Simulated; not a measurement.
# RhGa3, r2SCAN: a self-consistent calculation at fixed positions

Program: an electronic-structure code (development build), plane waves with its own PAW datasets. The cell is a known structure type with other elements put in, then strained and with its atoms displaced. It was generated, and needn't be a real material.

## Input

Lengths are in Å, energies in eV and positions fractional. Keys for the starting density, mixing and convergence are left out.

```yaml
crystal:
  lattice:
    - [3.91457, 0.061209, -0.051048]
    - [0.061209, 4.022637, -0.101288]
    - [-0.051048, -0.101288, 4.091706]
  atoms:
    - { symbol: Rh, position: [0.091211, 0.974561, 0.987165] }
    - { symbol: Ga, position: [0.952154, 0.52077, 0.520454] }
    - { symbol: Ga, position: [0.464122, 0.012149, 0.499709] }
    - { symbol: Ga, position: [0.42476, 0.526875, 0.995457] }
kpoints:
  mp_grid: { grid: [5, 5, 5], shift: [0.5, 0.0, 0.0] }
magnetization:
  spin_polarized: false
scf:
  occupations: { method: fermi_dirac }
  lower_state_search: "off"
hamiltonian:
  pseudopotentials: { kind: paw }
  xc: r2scan
basis:
  ecutwfc: 500
```

## Result

- Free energy: -17786.0468 eV per cell, -4446.5117 eV per atom (its zero depends on the PAW datasets)
- Energy extrapolated to zero smearing: -17786.0159 eV per cell
- Valence electrons: 56
- k-points at the start of the run: 63
- Spin: not polarised

Electrons near each atom are the smooth valence density's integral over a sphere (radii in Å: Rh 1.40, Ga 1.40). The spheres may overlap, only waves up to 11 Å⁻¹ are summed, and the values aren't ionic charges.

| Atom | Electrons |
|---|---|
| Rh 1 | 16.52 |
| Ga 2 | 12.00 |
| Ga 3 | 12.07 |
| Ga 4 | 12.32 |

Long-wave Fourier components of the smooth valence density, as the integral over the cell of the density times exp(-iG·r), in electrons:

| h k l | d, Å | Re | Im |
|---|---|---|---|
| 0 0 1 | 4.087 | 2.74 | 2.69 |
| 0 1 0 | 4.018 | 2.72 | 4.42 |
| 1 0 0 | 3.912 | 1.43 | -11.0 |
| 0 1 -1 | 2.938 | 1.80 | 3.32 |
| 1 0 -1 | 2.861 | 0.74 | -11.9 |
| 1 1 0 | 2.846 | 0.39 | -4.35 |
| 0 1 1 | 2.797 | 0.94 | 2.12 |
| 1 0 1 | 2.792 | 1.13 | -8.60 |
| 1 -1 0 | 2.762 | -1.87 | -7.80 |
| 1 1 -1 | 2.395 | 30.5 | 1.56 |
| 1 -1 1 | 2.306 | 27.1 | 4.38 |
| 1 1 1 | 2.280 | 29.9 | 1.35 |
| 1 -1 -1 | 2.271 | 25.3 | 4.81 |
| 0 0 2 | 2.043 | 27.7 | -0.25 |

This state isn't known to be the ground state.
